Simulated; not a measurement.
# Bi3Se3, r2SCAN: a self-consistent calculation at fixed positions

Program: an electronic-structure code (development build), plane waves with its own PAW datasets. The cell is a crystal's, with a point defect. It was generated, and needn't be a real material.

## Input

Lengths are in Å, energies in eV and positions fractional. Keys for the starting density, mixing and convergence are left out.

```yaml
crystal:
  lattice:
    - [4.19689, -0.018153, -0.035479]
    - [-2.114166, 3.72706, -0.015785]
    - [-2.214471, 1.127523, 13.098788]
  atoms:
    - { symbol: Bi, position: [0.820376, 0.136628, 0.577901] }
    - { symbol: Bi, position: [0.298566, 0.71933, 0.853295] }
    - { symbol: Bi, position: [0.713372, 0.307287, 0.135055] }
    - { symbol: Se, position: [0.424609, 0.583409, 0.259385] }
    - { symbol: Se, position: [0.555032, 0.392343, 0.751843] }
    - { symbol: Se, position: [0.985313, 0.030727, 0.994061] }
kpoints:
  mp_grid: { grid: [5, 5, 2], shift: [0.0, 0.5, 0.0] }
magnetization:
  spin_polarized: false
scf:
  occupations: { method: fermi_dirac }
  lower_state_search: "off"
hamiltonian:
  pseudopotentials: { kind: paw }
  xc: r2scan
total_charge: -2
basis:
  ecutwfc: 500
```

## Result

- Free energy: -53651.6598 eV per cell, -8941.9433 eV per atom (its zero depends on the PAW datasets)
- Energy extrapolated to zero smearing: -53651.5968 eV per cell
- Valence electrons: 95
- k-points at the start of the run: 26
- Spin: not polarised

Electrons near each atom are the smooth valence density's integral over a sphere (radii in Å: Bi 1.40, Se 1.40). The spheres may overlap, only waves up to 11 Å⁻¹ are summed, and the values aren't ionic charges.

| Atom | Electrons |
|---|---|
| Bi 1 | 12.80 |
| Bi 2 | 12.92 |
| Bi 3 | 12.77 |
| Se 4 | 15.04 |
| Se 5 | 15.11 |
| Se 6 | 15.12 |

Long-wave Fourier components of the smooth valence density, as its integral over the cell times exp(-iG·r), in electrons:

| h k l | d, Å | Re | Im |
|---|---|---|---|
| 0 0 1 | 13.089 | 20.3 | 8.05 |
| 0 0 2 | 6.545 | -12.3 | -7.87 |
| 0 0 3 | 4.363 | -4.89 | 9.97 |
| 0 1 0 | 3.707 | -7.07 | -10.7 |
| 1 -1 -1 | 3.654 | -4.33 | -3.32 |
| 0 1 1 | 3.640 | 6.89 | 8.78 |
| 1 0 0 | 3.617 | -11.0 | 8.34 |
| 1 -1 0 | 3.602 | 4.76 | 11.2 |
| 1 0 -1 | 3.595 | 5.67 | -6.50 |
| 0 1 -1 | 3.498 | 0.49 | -2.13 |
| 1 -1 -2 | 3.443 | 3.20 | 3.02 |
| 1 0 1 | 3.387 | 5.90 | -4.02 |
| 0 1 2 | 3.336 | 12.3 | -9.59 |
| 1 0 -2 | 3.333 | 12.3 | 12.3 |

This state isn't known to be the ground state.
